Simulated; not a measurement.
# CrSe, a composed functional: a self-consistent calculation at fixed positions

Program: an electronic-structure code (development build), plane waves with its own PAW datasets. The cell is a known structure type with other elements put in, then strained and with its atoms displaced. It was generated, and needn't be a real material.

## Input

Lengths are in Å, energies in eV and positions fractional. Keys for the starting density, mixing and convergence are left out.

```yaml
crystal:
  lattice:
    - [-0.053405, 2.67829, 2.67957]
    - [2.621372, -0.019521, 2.645686]
    - [2.634661, 2.657696, -0.032811]
  atoms:
    - { symbol: Cr, position: [0.001269, 0.018869, 0.983961] }
    - { symbol: Se, position: [0.246443, 0.273557, 0.222936] }
kpoints:
  mp_grid: { grid: [6, 6, 6], shift: [0.0, 0.5, 0.5] }
magnetization:
  spin_polarized: false
scf:
  occupations: { method: cold, width: 0.1558 }
  lower_state_search: "off"
hamiltonian:
  pseudopotentials: { kind: paw }
  xc: { exchange: slater, correlation: lyp }
basis:
  ecutwfc: 420
```

## Result

- Free energy: -8642.5991 eV per cell, -4321.2996 eV per atom (its zero depends on the PAW datasets)
- Energy extrapolated to zero smearing: -8642.6018 eV per cell
- Valence electrons: 30
- k-points at the start of the run: 108
- Spin: not polarised

Electrons near each atom are the smooth valence density's integral over a sphere (radii in Å: Cr 1.40, Se 1.40). The spheres may overlap, only waves up to 11 Å⁻¹ are summed, and the values aren't ionic charges.

| Atom | Electrons |
|---|---|
| Cr 1 | 13.68 |
| Se 2 | 15.50 |

Long-wave Fourier components of the smooth valence density, as the integral over the cell of the density times exp(-iG·r), in electrons:

| h k l | d, Å | Re | Im |
|---|---|---|---|
| 1 0 0 | 3.125 | 9.87 | -11.2 |
| 0 0 1 | 3.093 | 11.4 | -9.96 |
| 0 1 0 | 3.073 | 7.82 | -12.0 |
| 1 1 1 | 3.042 | 8.95 | 10.7 |
| 1 1 0 | 2.678 | -1.38 | 0.16 |
| 1 0 1 | 2.678 | -1.23 | -1.14 |
| 0 1 1 | 2.654 | -1.36 | -0.38 |
| 1 0 -1 | 1.909 | 13.6 | -1.78 |
| 1 -1 0 | 1.899 | 13.5 | 1.95 |
| 2 1 1 | 1.894 | 13.6 | 0.29 |
| 0 1 -1 | 1.893 | 13.1 | -3.66 |
| 1 1 2 | 1.871 | 13.2 | 2.01 |
| 1 2 1 | 1.862 | 13.2 | -1.62 |
| 2 1 0 | 1.627 | 5.66 | 5.45 |

This state isn't known to be the ground state. Spin polarisation was switched off, and a magnetic state may lie much lower.
